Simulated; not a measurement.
# N6Th3Li6, a composed functional: a self-consistent calculation at fixed positions

Program: an electronic-structure code (development build), plane waves with its own PAW datasets. The cell is strained, with displaced atoms. It was generated, and needn't be a real material.

## Input

Lengths are in Å, energies in eV and positions fractional. Keys for the starting density, mixing and convergence are left out.

```yaml
crystal:
  lattice:
    - [3.276949, 5.661452, -0.044566]
    - [-3.227804, 5.633078, -0.035213]
    - [-0.008109, -0.039934, 5.606398]
  atoms:
    - { symbol: "N", position: [0.352814, 0.658734, 0.315743] }
    - { symbol: "N", position: [0.998648, 0.351828, 0.270656] }
    - { symbol: "N", position: [0.660094, 0.955905, 0.268088] }
    - { symbol: "N", position: [0.646853, 0.348976, 0.710615] }
    - { symbol: "N", position: [0.003194, 0.661411, 0.753917] }
    - { symbol: "N", position: [0.326667, 0.018068, 0.720265] }
    - { symbol: Th, position: [0.006804, 0.987275, 0.989479] }
    - { symbol: Th, position: [0.348239, 0.327164, 0.016199] }
    - { symbol: Th, position: [0.671738, 0.658914, 0.977641] }
    - { symbol: Li, position: [0.350476, 0.682106, 0.653802] }
    - { symbol: Li, position: [0.969425, 0.341438, 0.639552] }
    - { symbol: Li, position: [0.716796, 0.95606, 0.628974] }
    - { symbol: Li, position: [0.652028, 0.322791, 0.372499] }
    - { symbol: Li, position: [0.041812, 0.652142, 0.390434] }
    - { symbol: Li, position: [0.332107, 0.004119, 0.40391] }
kpoints:
  mp_grid: { grid: [3, 3, 3], shift: [0.0, 0.0, 0.0] }
magnetization:
  spin_polarized: false
scf:
  occupations: { method: gaussian, width: 0.1073 }
  lower_state_search: "off"
hamiltonian:
  pseudopotentials: { kind: paw }
  xc: { exchange: { pbe: 0.87, rpbe: 0.13 }, correlation: pbe }
basis:
  ecutwfc: 420
```

## Result

- Free energy: -43252.0131 eV per cell, -2883.4675 eV per atom (its zero depends on the PAW datasets)
- Energy extrapolated to zero smearing: -43252.0131 eV per cell
- Valence electrons: 84
- k-points at the start of the run: 14
- Spin: not polarised

Electrons near each atom are the smooth valence density's integral over a sphere (radii in Å: N 1.02, Th 1.40, Li 1.40). The spheres may overlap, only waves up to 11 Å⁻¹ are summed, and the values aren't ionic charges.

| Atom | Electrons |
|---|---|
| N 1 | 4.66 |
| N 2 | 4.65 |
| N 3 | 4.69 |
| N 4 | 4.72 |
| N 5 | 4.77 |
| N 6 | 4.72 |
| Th 7 | 8.51 |
| Th 8 | 8.52 |
| Th 9 | 8.59 |
| Li 10 | 3.64 |
| Li 11 | 3.25 |
| Li 12 | 3.30 |
| Li 13 | 3.39 |
| Li 14 | 3.25 |
| Li 15 | 3.64 |

Long-wave Fourier components of the smooth valence density, as its integral over the cell times exp(-iG·r), in electrons:

| h k l | d, Å | Re | Im |
|---|---|---|---|
| 1 0 0 | 5.658 | -1.26 | 0.03 |
| 1 1 0 | 5.647 | -0.78 | -0.35 |
| 0 1 0 | 5.615 | -1.55 | 2.01 |
| 0 0 1 | 5.606 | 9.45 | 2.02 |
| 1 1 -1 | 4.007 | -2.41 | -0.36 |
| 1 0 -1 | 4.001 | 2.20 | 0.00 |
| 0 1 -1 | 3.977 | 1.12 | -0.67 |
| 1 0 1 | 3.963 | 0.54 | 1.99 |
| 0 1 1 | 3.958 | -0.77 | 0.23 |
| 1 1 1 | 3.950 | -0.16 | 2.84 |
| 2 1 0 | 3.271 | -3.79 | -0.26 |
| 1 -1 0 | 3.252 | -1.47 | -1.33 |
| 1 2 0 | 3.246 | -5.02 | -0.26 |
| 2 1 -1 | 2.842 | 26.4 | 0.34 |

This state isn't known to be the ground state.
